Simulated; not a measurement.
# Li2Be2Ga2O6, PBE: a self-consistent calculation at fixed positions

Program: an electronic-structure code (development build), plane waves with its own PAW datasets. The cell is a known structure type with other elements put in, at an estimated volume. It was generated, and needn't be a real material.

## Input

Lengths are in Å, energies in eV and positions fractional. Keys for the starting density, mixing and convergence are left out.

```yaml
crystal:
  lattice:
    - [4.902562, 0.0, 0.0]
    - [2.406123, 4.344331, 0.0]
    - [1.929199, 1.580923, 5.726777]
  atoms:
    - { symbol: Li, position: [0.7419, 0.1288, 0.1632] }
    - { symbol: Li, position: [0.2581, 0.8712, 0.8368] }
    - { symbol: Be, position: [0.3572, 0.7275, 0.3424] }
    - { symbol: Be, position: [0.6428, 0.2725, 0.6576] }
    - { symbol: Ga, position: [0.0705, 0.403, 0.2692] }
    - { symbol: Ga, position: [0.9295, 0.597, 0.7308] }
    - { symbol: O, position: [0.1246, 0.688, 0.20826] }
    - { symbol: O, position: [0.8754, 0.312, 0.79174] }
    - { symbol: O, position: [0.3294, 0.0983, 0.2598] }
    - { symbol: O, position: [0.6706, 0.9017, 0.7402] }
    - { symbol: O, position: [0.2565, 0.5768, 0.66029] }
    - { symbol: O, position: [0.7435, 0.4232, 0.33971] }
kpoints:
  mp_grid: { grid: [4, 4, 3], shift: [0.5, 0.5, 0.5] }
magnetization:
  spin_polarized: false
scf:
  occupations: { method: fermi_dirac }
  lower_state_search: "off"
hamiltonian:
  pseudopotentials: { kind: paw }
  xc: pbe
basis:
  ecutwfc: 420
```

## Result

- Free energy: -11559.2465 eV per cell, -963.2705 eV per atom (its zero depends on the PAW datasets)
- Energy extrapolated to zero smearing: -11559.2465 eV per cell
- Valence electrons: 72
- k-points at the start of the run: 24
- Spin: not polarised

Electrons near each atom are the smooth valence density's integral over a sphere (radii in Å: Li 1.40, Be 1.31, Ga 1.40, O 0.95). The spheres may overlap, only waves up to 11 Å⁻¹ are summed, and the values aren't ionic charges.

| Atom | Electrons |
|---|---|
| Li 1 | 3.11 |
| Li 2 | 3.11 |
| Be 3 | 3.29 |
| Be 4 | 3.29 |
| Ga 5 | 17.75 |
| Ga 6 | 17.75 |
| O 7 | 6.11 |
| O 8 | 6.11 |
| O 9 | 6.15 |
| O 10 | 6.15 |
| O 11 | 6.08 |
| O 12 | 6.08 |

Long-wave Fourier components of the smooth valence density, as its integral over the cell times exp(-iG·r), in electrons:

| h k l | d, Å | Re | Im |
|---|---|---|---|
| 0 0 1 | 5.727 | -5.43 | 0.00 |
| 1 0 0 | 4.234 | 19.3 | 0.00 |
| 0 1 0 | 4.188 | -18.8 | 0.00 |
| 1 1 1 | 4.057 | -2.36 | 0.00 |
| 0 1 1 | 3.913 | -6.46 | 0.00 |
| 1 1 0 | 3.905 | -15.7 | 0.00 |
| 1 0 1 | 3.697 | -12.5 | 0.00 |
| 1 0 -1 | 3.172 | 12.6 | 0.00 |
| 0 1 -1 | 3.019 | 18.7 | 0.00 |
| 1 1 2 | 2.924 | 33.9 | 0.00 |
| 0 0 2 | 2.863 | -39.6 | 0.00 |
| 1 1 -1 | 2.759 | 5.34 | 0.00 |
| 0 1 2 | 2.726 | 19.3 | 0.00 |
| 1 0 2 | 2.569 | -19.6 | 0.00 |

This state isn't known to be the ground state.
